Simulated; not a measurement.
# S8PbCr6, r2SCAN: a self-consistent calculation at fixed positions

Program: an electronic-structure code (development build), plane waves with its own PAW datasets. The cell is disordered. It was generated, and needn't be a real material.

## Input

Lengths are in Å, energies in eV and positions fractional. Keys for the starting density, mixing and convergence are left out.

```yaml
crystal:
  lattice:
    - [6.594819, -0.2177, -1.707787]
    - [-0.126773, 6.587133, 1.002443]
    - [0.273306, 0.509039, 6.581616]
  atoms:
    - { symbol: S, position: [0.420935, 0.729543, 0.250552] }
    - { symbol: S, position: [0.487321, 0.283042, 0.015666] }
    - { symbol: S, position: [0.530064, 0.056336, 0.782389] }
    - { symbol: S, position: [0.643385, 0.618629, 0.057278] }
    - { symbol: S, position: [0.144177, 0.131447, 0.96766] }
    - { symbol: S, position: [0.959102, 0.325513, 0.259872] }
    - { symbol: S, position: [0.528993, 0.372605, 0.366063] }
    - { symbol: S, position: [0.801204, 0.389817, 0.879622] }
    - { symbol: Pb, position: [0.876671, 0.591367, 0.491215] }
    - { symbol: Cr, position: [0.246562, 0.35179, 0.606224] }
    - { symbol: Cr, position: [0.028482, 0.732756, 0.080946] }
    - { symbol: Cr, position: [0.290568, 0.71289, 0.791922] }
    - { symbol: Cr, position: [0.958727, 0.996779, 0.617144] }
    - { symbol: Cr, position: [0.745542, 0.979355, 0.186744] }
    - { symbol: Cr, position: [0.296613, 0.023224, 0.401703] }
kpoints:
  mp_grid: { grid: [3, 3, 3], shift: [0.5, 0.0, 0.5] }
magnetization:
  spin_polarized: false
scf:
  occupations: { method: fermi_dirac }
  lower_state_search: "off"
hamiltonian:
  pseudopotentials: { kind: paw }
  xc: r2scan
basis:
  ecutwfc: 500
```

## Result

- Free energy: -39444.4849 eV per cell, -2629.6323 eV per atom (its zero depends on the PAW datasets)
- Energy extrapolated to zero smearing: -39444.0773 eV per cell
- Valence electrons: 146
- k-points at the start of the run: 14
- Spin: not polarised

Electrons near each atom are the smooth valence density's integral over a sphere (radii in Å: S 1.32, Pb 1.40, Cr 1.40). The spheres may overlap, only waves up to 11 Å⁻¹ are summed, and the values aren't ionic charges.

| Atom | Electrons |
|---|---|
| S 1 | 5.24 |
| S 2 | 5.29 |
| S 3 | 5.19 |
| S 4 | 5.37 |
| S 5 | 5.20 |
| S 6 | 5.27 |
| S 7 | 5.28 |
| S 8 | 5.21 |
| Pb 9 | 12.05 |
| Cr 10 | 12.90 |
| Cr 11 | 12.88 |
| Cr 12 | 12.81 |
| Cr 13 | 12.80 |
| Cr 14 | 12.89 |
| Cr 15 | 12.81 |

Long-wave Fourier components of the smooth valence density, as its integral over the cell times exp(-iG·r), in electrons:

| h k l | d, Å | Re | Im |
|---|---|---|---|
| 1 0 0 | 6.655 | 13.6 | -9.95 |
| 0 1 0 | 6.487 | 8.98 | 8.13 |
| 0 0 1 | 6.310 | -6.86 | -3.74 |
| 1 0 -1 | 5.112 | -23.9 | 8.03 |
| 0 1 1 | 5.096 | 2.47 | 4.94 |
| 1 -1 0 | 4.746 | 3.90 | -10.5 |
| 1 1 0 | 4.551 | -0.40 | 8.96 |
| 1 -1 -1 | 4.485 | -5.24 | 3.25 |
| 1 0 1 | 4.184 | 11.9 | 12.4 |
| 0 1 -1 | 4.108 | -4.94 | 18.9 |
| 1 1 1 | 3.715 | 11.8 | 19.8 |
| 1 1 -1 | 3.668 | 13.0 | -0.93 |
| 1 -1 1 | 3.346 | -18.5 | 3.85 |
| 2 0 0 | 3.328 | -9.60 | 17.0 |

This state isn't known to be the ground state.
